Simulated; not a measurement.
# NiCa2N2, PBE0: a self-consistent calculation at fixed positions

Program: an electronic-structure code (development build), plane waves with its own PAW datasets. The cell is strained, with displaced atoms. It was generated, and needn't be a real material.

## Input

Lengths are in Å, energies in eV and positions fractional. Keys for the starting density, mixing and convergence are left out.

```yaml
crystal:
  lattice:
    - [0.047169, 3.681817, -0.062278]
    - [3.558448, 0.047169, 0.020465]
    - [1.767877, 1.970796, -6.097802]
  atoms:
    - { symbol: Ni, position: [0.967834, 0.96602, 0.006319], spin: 2.0 }
    - { symbol: Ca, position: [0.351445, 0.333364, 0.336116] }
    - { symbol: Ca, position: [0.652186, 0.665565, 0.703377] }
    - { symbol: "N", position: [0.149661, 0.146591, 0.735745] }
    - { symbol: "N", position: [0.828512, 0.835283, 0.287248] }
kpoints:
  mp_grid: { grid: [5, 5, 3], shift: [0, 0, 0] }
magnetization:
  spin_polarized: true
scf:
  occupations: { method: fermi_dirac, width: 0.0197 }
hamiltonian:
  pseudopotentials: { kind: paw }
  xc: pbe0
basis:
  ecutwfc: 420
```

## Result

- Free energy: -10244.7458 eV per cell, -2048.9492 eV per atom (its zero depends on the PAW datasets)
- Energy extrapolated to zero smearing: -10244.7458 eV per cell
- Valence electrons: 48
- k-points at the start of the run: 38
- Spin: collinear
- Total spin moment of the cell: about 2.0 μB

Electrons near each atom are the smooth valence density's integral over a sphere (radii in Å: Ni 1.38, Ca 1.40, N 1.02). The spheres may overlap, only waves up to 11 Å⁻¹ are summed, and the values aren't ionic charges. The spin moments are the program's own, from other spheres that don't overlap.

| Atom | Electrons | Spin moment, μB |
|---|---|---|
| Ni 1 | 18.79 | 1.24 |
| Ca 2 | 8.55 | 0.02 |
| Ca 3 | 8.51 | 0.02 |
| N 4 | 5.02 | 0.20 |
| N 5 | 4.94 | 0.22 |

Long-wave Fourier components of the smooth valence density, as its integral over the cell times exp(-iG·r), in electrons:

| h k l | d, Å | Re | Im |
|---|---|---|---|
| 0 0 1 | 6.074 | 8.38 | 0.27 |
| 1 0 1 | 3.556 | 14.0 | 3.22 |
| 1 0 0 | 3.488 | 10.9 | 3.27 |
| 0 1 0 | 3.425 | 12.1 | 3.26 |
| 0 1 1 | 3.403 | 12.5 | 3.28 |
| 0 0 2 | 3.037 | -0.64 | 1.80 |
| 1 0 2 | 2.771 | 17.9 | -0.70 |
| 0 1 -1 | 2.689 | 16.8 | 3.75 |
| 1 0 -1 | 2.677 | 16.6 | 3.36 |
| 0 1 2 | 2.656 | 17.2 | -0.26 |
| 1 1 1 | 2.592 | 27.2 | 3.58 |
| 1 -1 0 | 2.524 | 27.6 | -0.21 |
| 1 1 2 | 2.397 | 8.00 | 4.84 |
| 1 1 0 | 2.371 | 4.81 | 4.47 |

This state isn't known to be the ground state.
